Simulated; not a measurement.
# S2O8Cd2, a composed functional: a self-consistent calculation at fixed positions

Program: an electronic-structure code (development build), plane waves with its own PAW datasets. The cell is a known structure type with other elements put in, at an estimated volume, with no exact symmetry. It was generated, and needn't be a real material.

## Input

Lengths are in Å, energies in eV and positions fractional. Keys for the starting density, mixing and convergence are left out.

```yaml
crystal:
  lattice:
    - [2.85575443, 4.32932858, -0.01773375]
    - [2.80764847, -4.2978373, 0.02119481]
    - [-0.00449947, 0.03313258, -7.36576365]
  atoms:
    - { symbol: S, position: [0.374629, 0.660645, 0.746787] }
    - { symbol: S, position: [0.671353, 0.341893, 0.250838] }
    - { symbol: O, position: [0.274284, 0.757828, 0.942681] }
    - { symbol: O, position: [0.740581, 0.235209, 0.446926] }
    - { symbol: O, position: [0.73673, 0.233801, 0.05812] }
    - { symbol: O, position: [0.265022, 0.756394, 0.547253] }
    - { symbol: Cd, position: [0.005422, 0.999035, 0.000349] }
    - { symbol: Cd, position: [0.001043, 0.984643, 0.494738] }
    - { symbol: O, position: [0.720816, 0.777312, 0.746199] }
    - { symbol: O, position: [0.288209, 0.208715, 0.254032] }
    - { symbol: O, position: [0.787651, 0.739184, 0.251974] }
    - { symbol: O, position: [0.218165, 0.296867, 0.755906] }
kpoints:
  mp_grid: { grid: [4, 4, 3], shift: [0.5, 0.5, 0.0] }
magnetization:
  spin_polarized: false
scf:
  occupations: { method: fermi_dirac }
  lower_state_search: "off"
hamiltonian:
  pseudopotentials: { kind: paw }
  xc:
    exchange: { pbe: { weight: 1.0, kappa: 0.671, mu: 0.1048 } }
    correlation: lyp
basis:
  ecutwfc: 420
```

## Result

- Free energy: -22524.9685 eV per cell, -1877.0807 eV per atom (its zero depends on the PAW datasets)
- Energy extrapolated to zero smearing: -22524.9681 eV per cell
- Valence electrons: 100
- k-points at the start of the run: 24
- Spin: not polarised

Electrons near each atom are the smooth valence density's integral over a sphere (radii in Å: S 1.32, O 0.95, Cd 1.40). The spheres may overlap, only waves up to 11 Å⁻¹ are summed, and the values aren't ionic charges.

| Atom | Electrons |
|---|---|
| S 1 | 6.86 |
| S 2 | 6.62 |
| O 3 | 5.61 |
| O 4 | 5.62 |
| O 5 | 5.67 |
| O 6 | 5.57 |
| Cd 7 | 18.62 |
| Cd 8 | 18.68 |
| O 9 | 5.66 |
| O 10 | 5.53 |
| O 11 | 5.50 |
| O 12 | 5.60 |

Long-wave Fourier components of the smooth valence density, as the integral over the cell of the density times exp(-iG·r), in electrons:

| h k l | d, Å | Re | Im |
|---|---|---|---|
| 0 0 1 | 7.365 | -0.45 | -0.89 |
| 1 0 0 | 4.758 | 26.5 | -0.10 |
| 0 1 0 | 4.710 | 30.7 | 2.11 |
| 1 -1 0 | 4.313 | 27.7 | -0.64 |
| 1 0 1 | 4.004 | 11.6 | -1.88 |
| 1 0 -1 | 3.990 | -12.1 | 0.74 |
| 0 1 -1 | 3.979 | 12.1 | 0.55 |
| 0 1 1 | 3.957 | -11.9 | -3.99 |
| 1 -1 1 | 3.737 | -13.5 | 1.50 |
| 1 -1 -1 | 3.708 | 13.7 | 0.86 |
| 0 0 2 | 3.683 | 19.7 | 1.60 |
| 1 0 2 | 2.918 | 28.7 | -0.31 |
| 0 1 -2 | 2.910 | 29.2 | 0.59 |
| 1 0 -2 | 2.907 | 26.2 | -1.90 |

This state isn't known to be the ground state.
